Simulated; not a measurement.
# Au2Cu3K3, a composed functional: a self-consistent calculation at fixed positions

Program: an electronic-structure code (development build), plane waves with its own PAW datasets. The cell is a known structure type with other elements put in, at an estimated volume. It was generated, and needn't be a real material.

## Input

Lengths are in Å, energies in eV and positions fractional. Keys for the starting density, mixing and convergence are left out.

```yaml
crystal:
  lattice:
    - [2.844809, 4.927348, 0.0]
    - [-2.844809, 4.927348, 0.0]
    - [0.0, -3.284899, 6.608043]
  atoms:
    - { symbol: Au, position: [0.7434, 0.7434, 0.2302] }
    - { symbol: Au, position: [0.2566, 0.2566, 0.7698] }
    - { symbol: Cu, position: [0.5, 0.5, 0.0] }
    - { symbol: Cu, position: [0.0, 0.5, 0.0] }
    - { symbol: Cu, position: [0.5, 0.0, 0.0] }
    - { symbol: K, position: [0.5, 0.5, 0.5] }
    - { symbol: K, position: [0.0925, 0.0925, 0.2775] }
    - { symbol: K, position: [0.9075, 0.9075, 0.7225] }
kpoints:
  mp_grid: { grid: [2, 2, 2], shift: [0, 0, 0] }
magnetization:
  spin_polarized: false
scf:
  occupations: { method: fermi_dirac }
hamiltonian:
  pseudopotentials: { kind: paw }
  xc:
    exchange: pbe
    correlation: pbe
    exx: { coeff: 0.288, omega: 0.19 }
basis:
  ecutwfc: 420
```

## Result

The hybrid ran on the mesh above. Its free energy and density were then corrected to a 4×4×3 mesh, by adding the change that a PBE run showed between the two meshes.

- Free energy: -50790.6569 eV per cell, -6348.8321 eV per atom (its zero depends on the PAW datasets)
- Valence electrons: 122
- k-points at the start of the run: 4
- Spin: not polarised

Electrons near each atom are the smooth valence density's integral over a sphere (radii in Å: Au 1.40, Cu 1.40, K 1.40). The spheres may overlap, only waves up to 11 Å⁻¹ are summed, and the values aren't ionic charges.

| Atom | Electrons |
|---|---|
| Au 1 | 18.24 |
| Au 2 | 18.24 |
| Cu 3 | 18.89 |
| Cu 4 | 18.89 |
| Cu 5 | 18.89 |
| K 6 | 7.85 |
| K 7 | 7.86 |
| K 8 | 7.86 |

Long-wave Fourier components of the smooth valence density, as its integral over the cell times exp(-iG·r), in electrons:

| h k l | d, Å | Re | Im |
|---|---|---|---|
| 0 0 1 | 6.608 | 47.6 | 0.00 |
| 1 1 -1 | 4.782 | -13.7 | 0.00 |
| 0 1 0 | 4.782 | -13.7 | 0.00 |
| 1 0 0 | 4.782 | -13.7 | 0.00 |
| 1 1 0 | 4.412 | -35.1 | 0.00 |
| 0 1 -1 | 4.412 | -35.1 | 0.00 |
| 1 0 -1 | 4.412 | -35.1 | 0.00 |
| 0 1 1 | 3.494 | 8.36 | 0.00 |
| 1 1 -2 | 3.494 | 8.35 | 0.00 |
| 1 0 1 | 3.494 | 8.36 | 0.00 |
| 0 0 2 | 3.304 | 16.1 | 0.00 |
| 0 1 -2 | 3.089 | -34.9 | 0.00 |
| 1 0 -2 | 3.089 | -34.9 | 0.00 |
| 1 1 1 | 3.089 | -34.9 | 0.00 |

This state isn't known to be the ground state.
